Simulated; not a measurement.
# Sc2CrN3, HSE06: a self-consistent calculation at fixed positions

Program: an electronic-structure code (development build), plane waves with its own PAW datasets. The cell is a known structure type with other elements put in, at an estimated volume. It was generated, and needn't be a real material.

## Input

Lengths are in Å, energies in eV and positions fractional. Keys for the starting density, mixing and convergence are left out.

```yaml
crystal:
  lattice:
    - [0.0, 3.164016, 0.0]
    - [3.444584, 0.0, 0.0]
    - [1.722292, 1.582008, -5.72274]
  atoms:
    - { symbol: Sc, position: [0.35332, 0.35332, 0.29336] }
    - { symbol: Sc, position: [0.64668, 0.64668, 0.70664] }
    - { symbol: Cr, position: [0.0, 0.0, 0.0] }
    - { symbol: "N", position: [0.0, 0.5, 0.0] }
    - { symbol: "N", position: [0.1638, 0.1638, 0.6724] }
    - { symbol: "N", position: [0.8362, 0.8362, 0.3276] }
kpoints:
  mp_grid: { grid: [4, 4, 2], shift: [0, 0, 0] }
magnetization:
  spin_polarized: false
scf:
  occupations: { method: gaussian, width: 0.0134 }
hamiltonian:
  pseudopotentials: { kind: paw }
  xc: hse06
basis:
  ecutwfc: 420
```

## Result

The hybrid ran on the mesh above. Its free energy and density were then corrected to a 6×6×3 mesh, by adding the change that a PBE run showed between the two meshes.

- Free energy: -8806.3328 eV per cell, -1467.7221 eV per atom (its zero depends on the PAW datasets)
- Valence electrons: 51
- k-points at the start of the run: 20
- Spin: not polarised

Electrons near each atom are the smooth valence density's integral over a sphere (radii in Å: Sc 1.40, Cr 1.40, N 1.02). The spheres may overlap, only waves up to 11 Å⁻¹ are summed, and the values aren't ionic charges.

| Atom | Electrons |
|---|---|
| Sc 1 | 9.84 |
| Sc 2 | 9.84 |
| Cr 3 | 15.58 |
| N 4 | 5.34 |
| N 5 | 4.99 |
| N 6 | 4.99 |

Long-wave Fourier components of the smooth valence density, as its integral over the cell times exp(-iG·r), in electrons:

| h k l | d, Å | Re | Im |
|---|---|---|---|
| 0 0 1 | 5.723 | 7.64 | 0.00 |
| 0 1 0 | 3.298 | 1.87 | 0.00 |
| 0 1 1 | 3.298 | 1.87 | 0.00 |
| 1 0 0 | 3.050 | 8.74 | 0.00 |
| 1 0 1 | 3.050 | 8.74 | 0.00 |
| 0 0 2 | 2.861 | -1.59 | 0.00 |
| 0 1 2 | 2.557 | 9.42 | 0.00 |
| 0 1 -1 | 2.557 | 9.42 | 0.00 |
| 1 0 2 | 2.436 | 14.7 | 0.00 |
| 1 0 -1 | 2.436 | 14.7 | 0.00 |
| 1 1 1 | 2.330 | 20.1 | 0.00 |
| 1 -1 0 | 2.330 | 20.1 | 0.00 |
| 1 1 0 | 2.158 | -0.05 | 0.00 |
| 1 1 2 | 2.158 | -0.04 | 0.00 |

This state isn't known to be the ground state.
